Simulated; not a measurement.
# P6Sn2, PBE with spin-orbit coupling: a self-consistent calculation at fixed positions

Program: an electronic-structure code (development build), plane waves with its own PAW datasets. The cell matches entry 1527463 of the Crystallography Open Database, at 1.024 times its volume per atom.

## Input

Lengths are in Å, energies in eV and positions fractional. Keys for the starting density, mixing and convergence are left out.

```yaml
crystal:
  lattice:
    - [3.718077, 2.146633, 3.53155]
    - [-3.718077, 2.146633, 3.53155]
    - [0.0, -4.293266, 3.53155]
  atoms:
    - { symbol: P, position: [0.7967, 0.255, 0.7967] }
    - { symbol: P, position: [0.7967, 0.7967, 0.255] }
    - { symbol: P, position: [0.255, 0.7967, 0.7967] }
    - { symbol: P, position: [0.2033, 0.745, 0.2033] }
    - { symbol: P, position: [0.745, 0.2033, 0.2033] }
    - { symbol: P, position: [0.2033, 0.2033, 0.745] }
    - { symbol: Sn, position: [0.2576, 0.2576, 0.2576] }
    - { symbol: Sn, position: [0.7424, 0.7424, 0.7424] }
kpoints:
  mp_grid: { grid: [3, 3, 3], shift: [0.0, 0.0, 0.0] }
magnetization:
  noncollinear: true
  spin_orbit: true
scf:
  occupations: { method: gaussian, width: 0.064 }
hamiltonian:
  pseudopotentials: { kind: paw_fr }
  xc: pbe
basis:
  ecutwfc: 420
```

## Result

- Free energy: -16587.0174 eV per cell, -2073.3772 eV per atom (its zero depends on the PAW datasets)
- Energy extrapolated to zero smearing: -16587.0124 eV per cell
- Valence electrons: 58
- k-points at the start of the run: 6
- Spin: spinor wavefunctions, with every site's spin moment under 0.01 μB

Electrons near each atom are the smooth valence density's integral over a sphere (radii in Å: P 1.39, Sn 1.40). The spheres may overlap, only waves up to 11 Å⁻¹ are summed, and the values aren't ionic charges.

| Atom | Electrons |
|---|---|
| P 1 | 4.61 |
| P 2 | 4.61 |
| P 3 | 4.61 |
| P 4 | 4.61 |
| P 5 | 4.61 |
| P 6 | 4.61 |
| Sn 7 | 12.20 |
| Sn 8 | 12.20 |

Long-wave Fourier components of the smooth valence density, as its integral over the cell times exp(-iG·r), in electrons:

| h k l | d, Å | Re | Im |
|---|---|---|---|
| 0 0 1 | 5.503 | 2.91 | 0.00 |
| 0 1 0 | 5.503 | 2.91 | 0.00 |
| 1 0 0 | 5.503 | 2.91 | 0.00 |
| 0 1 1 | 4.091 | -14.0 | 0.00 |
| 1 0 1 | 4.091 | -14.0 | 0.00 |
| 1 1 0 | 4.091 | -14.0 | 0.00 |
| 1 -1 0 | 3.718 | 14.4 | 0.00 |
| 0 1 -1 | 3.718 | 14.4 | 0.00 |
| 1 0 -1 | 3.718 | 14.4 | 0.00 |
| 1 1 1 | 3.532 | 10.7 | 0.00 |
| 1 -1 1 | 3.081 | -3.01 | 0.00 |
| 1 -1 -1 | 3.081 | -3.01 | 0.00 |
| 1 1 -1 | 3.081 | -3.01 | 0.00 |
| 0 0 2 | 2.752 | -22.6 | 0.00 |

This state isn't known to be the ground state.
